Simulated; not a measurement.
# BiBa2Tl, PBEsol: a self-consistent calculation at fixed positions

Program: an electronic-structure code (development build), plane waves with its own PAW datasets. The cell is a known structure type with other elements put in, then strained and with its atoms displaced. It was generated, and needn't be a real material.

## Input

Lengths are in Å, energies in eV and positions fractional. Keys for the starting density, mixing and convergence are left out.

```yaml
crystal:
  lattice:
    - [1.19997, -4.456923, 0.120572]
    - [1.195773, -1.935628, -4.08349]
    - [8.002576, 0.071731, 0.052565]
  atoms:
    - { symbol: Bi, position: [0.555235, 0.466315, 0.478544] }
    - { symbol: Ba, position: [0.781699, 0.745183, 0.758186] }
    - { symbol: Ba, position: [0.188334, 0.276738, 0.241468] }
    - { symbol: Tl, position: [0.983122, 0.015538, 0.976928] }
kpoints:
  mp_grid: { grid: [5, 4, 3], shift: [0.5, 0.0, 0.5] }
magnetization:
  spin_polarized: false
scf:
  occupations: { method: fermi_dirac }
  lower_state_search: "off"
hamiltonian:
  pseudopotentials: { kind: paw }
  xc: pbesol
basis:
  ecutwfc: 420
```

## Result

- Free energy: -35263.5018 eV per cell, -8815.8755 eV per atom (its zero depends on the PAW datasets)
- Energy extrapolated to zero smearing: -35263.4258 eV per cell
- Valence electrons: 48
- k-points at the start of the run: 31
- Spin: not polarised

Electrons near each atom are the smooth valence density's integral over a sphere (radii in Å: Bi 1.40, Ba 1.40, Tl 1.40). The spheres may overlap, only waves up to 11 Å⁻¹ are summed, and the values aren't ionic charges.

| Atom | Electrons |
|---|---|
| Bi 1 | 13.02 |
| Ba 2 | 7.45 |
| Ba 3 | 7.47 |
| Tl 4 | 11.39 |

Long-wave Fourier components of the smooth valence density, as its integral over the cell times exp(-iG·r), in electrons:

| h k l | d, Å | Re | Im |
|---|---|---|---|
| 0 0 1 | 7.652 | -1.05 | -0.13 |
| 0 1 0 | 4.139 | -2.38 | -3.07 |
| 1 0 0 | 4.083 | 2.13 | 4.82 |
| 0 1 1 | 3.903 | 8.12 | 4.52 |
| 1 0 1 | 3.875 | 8.82 | -0.84 |
| 1 1 1 | 3.863 | -3.90 | 1.31 |
| 0 0 2 | 3.826 | 8.06 | 5.11 |
| 1 1 0 | 3.773 | 8.69 | -1.48 |
| 0 1 -1 | 3.425 | 24.9 | -1.77 |
| 1 0 -1 | 3.380 | 23.6 | -3.74 |
| 1 1 2 | 3.195 | 22.7 | 3.54 |
| 0 1 2 | 3.056 | -0.26 | -2.35 |
| 1 0 2 | 3.052 | -4.26 | 3.07 |
| 1 1 -1 | 3.048 | 0.16 | 1.24 |

This state isn't known to be the ground state.
